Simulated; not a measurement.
# Hg2F4, r2SCAN: a self-consistent calculation at fixed positions

Program: an electronic-structure code (development build), plane waves with its own PAW datasets. The cell is a known structure type with other elements put in, then strained and with its atoms displaced. It was generated, and needn't be a real material.

## Input

Lengths are in Å, energies in eV and positions fractional. Keys for the starting density, mixing and convergence are left out.

```yaml
crystal:
  lattice:
    - [4.914744, -0.153579, -0.006528]
    - [-0.151906, 5.232467, 0.157617]
    - [-0.417593, 0.127384, 3.661189]
  atoms:
    - { symbol: Hg, position: [0.00188, 0.012709, 0.012238] }
    - { symbol: Hg, position: [0.486543, 0.502116, 0.497906] }
    - { symbol: F, position: [0.28528, 0.279912, 0.039461] }
    - { symbol: F, position: [0.201739, 0.803132, 0.443298] }
    - { symbol: F, position: [0.707781, 0.693327, 0.96152] }
    - { symbol: F, position: [0.80669, 0.19878, 0.536767] }
kpoints:
  mp_grid: { grid: [4, 4, 5], shift: [0.5, 0.0, 0.5] }
magnetization:
  spin_polarized: false
scf:
  occupations: { method: fermi_dirac }
  lower_state_search: "off"
hamiltonian:
  pseudopotentials: { kind: paw }
  xc: r2scan
basis:
  ecutwfc: 500
```

## Result

- Free energy: -30891.2927 eV per cell, -5148.5488 eV per atom (its zero depends on the PAW datasets)
- Energy extrapolated to zero smearing: -30891.2895 eV per cell
- Valence electrons: 68
- k-points at the start of the run: 40
- Spin: not polarised

Electrons near each atom are the smooth valence density's integral over a sphere (radii in Å: Hg 1.40, F 0.96). The spheres may overlap, only waves up to 11 Å⁻¹ are summed, and the values aren't ionic charges.

| Atom | Electrons |
|---|---|
| Hg 1 | 18.82 |
| Hg 2 | 18.41 |
| F 3 | 6.79 |
| F 4 | 6.74 |
| F 5 | 6.71 |
| F 6 | 6.71 |

Long-wave Fourier components of the smooth valence density, as its integral over the cell times exp(-iG·r), in electrons:

| h k l | d, Å | Re | Im |
|---|---|---|---|
| 0 1 0 | 5.218 | 0.68 | -1.41 |
| 1 0 0 | 4.877 | 1.15 | -1.71 |
| 1 -1 0 | 3.661 | 30.8 | 1.82 |
| 0 0 1 | 3.655 | 0.11 | -2.02 |
| 1 1 0 | 3.473 | 29.2 | -1.74 |
| 1 0 -1 | 3.096 | 25.1 | 1.78 |
| 0 1 1 | 3.084 | 19.5 | -2.43 |
| 0 1 -1 | 2.911 | 17.8 | 0.06 |
| 1 0 1 | 2.780 | 12.3 | -0.19 |
| 1 -1 -1 | 2.769 | 19.7 | -0.72 |
| 0 2 0 | 2.609 | 5.50 | -3.38 |
| 1 1 -1 | 2.568 | -19.0 | -0.94 |
| 1 1 1 | 2.470 | -16.4 | -3.64 |
| 2 0 0 | 2.439 | 4.45 | 1.54 |

This state isn't known to be the ground state.
